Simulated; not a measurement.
# Ni5Nd2B4, PBE: a self-consistent calculation at fixed positions

Program: an electronic-structure code (development build), plane waves with its own PAW datasets. The cell is disordered. It was generated, and needn't be a real material.

## Input

Lengths are in Å, energies in eV and positions fractional. Keys for the starting density, mixing and convergence are left out.

```yaml
crystal:
  lattice:
    - [5.959441, -0.263898, 0.047738]
    - [0.260145, 4.567912, 0.758601]
    - [-0.310621, 0.467843, 5.278237]
  atoms:
    - { symbol: Ni, position: [0.574808, 0.769024, 0.997363] }
    - { symbol: Nd, position: [0.308813, 0.428814, 0.669824] }
    - { symbol: Nd, position: [0.670006, 0.92251, 0.482321] }
    - { symbol: Ni, position: [0.35849, 0.356355, 0.189361] }
    - { symbol: Ni, position: [0.683562, 0.295517, 0.003661] }
    - { symbol: Ni, position: [0.904923, 0.475461, 0.289849] }
    - { symbol: Ni, position: [0.934893, 0.92426, 0.001314] }
    - { symbol: B, position: [0.113391, 0.99972, 0.557568] }
    - { symbol: B, position: [0.24271, 0.839566, 0.887292] }
    - { symbol: B, position: [0.74188, 0.381007, 0.624816] }
    - { symbol: B, position: [0.935353, 0.572124, 0.798594] }
kpoints:
  mp_grid: { grid: [3, 4, 4], shift: [0.0, 0.0, 0.5] }
magnetization:
  spin_polarized: false
scf:
  occupations: { method: fermi_dirac }
  lower_state_search: "off"
hamiltonian:
  pseudopotentials: { kind: paw }
  xc: pbe
basis:
  ecutwfc: 420
```

## Result

- Free energy: -44478.0370 eV per cell, -4043.4579 eV per atom (its zero depends on the PAW datasets)
- Energy extrapolated to zero smearing: -44477.5542 eV per cell
- Valence electrons: 130
- k-points at the start of the run: 24
- Spin: not polarised

Electrons near each atom are the smooth valence density's integral over a sphere (radii in Å: Ni 1.38, Nd 1.40, B 1.15). The spheres may overlap, only waves up to 11 Å⁻¹ are summed, and the values aren't ionic charges.

| Atom | Electrons |
|---|---|
| Ni 1 | 18.05 |
| Nd 2 | 11.88 |
| Nd 3 | 11.85 |
| Ni 4 | 17.63 |
| Ni 5 | 18.35 |
| Ni 6 | 17.83 |
| Ni 7 | 17.96 |
| B 8 | 2.55 |
| B 9 | 2.84 |
| B 10 | 3.00 |
| B 11 | 2.78 |

Long-wave Fourier components of the smooth valence density, as the integral over the cell of the density times exp(-iG·r), in electrons:

| h k l | d, Å | Re | Im |
|---|---|---|---|
| 1 0 0 | 5.954 | -8.42 | 24.6 |
| 0 0 1 | 5.136 | 33.8 | -16.8 |
| 0 1 0 | 4.493 | -14.3 | -5.45 |
| 1 0 -1 | 4.009 | -12.8 | 18.7 |
| 0 1 1 | 3.892 | -4.08 | 18.0 |
| 1 0 1 | 3.779 | -2.57 | 11.4 |
| 1 1 0 | 3.636 | -3.23 | 14.8 |
| 1 -1 0 | 3.539 | 13.2 | 5.34 |
| 1 -1 -1 | 3.289 | 19.7 | -6.20 |
| 1 1 1 | 3.227 | 20.8 | 15.3 |
| 0 1 -1 | 3.030 | 17.2 | -10.7 |
| 2 0 0 | 2.977 | 0.39 | 13.0 |
| 1 1 -1 | 2.762 | 19.3 | -9.13 |
| 2 0 -1 | 2.645 | -8.63 | 1.17 |

This state isn't known to be the ground state. Spin polarisation was switched off, and a magnetic state may lie much lower.
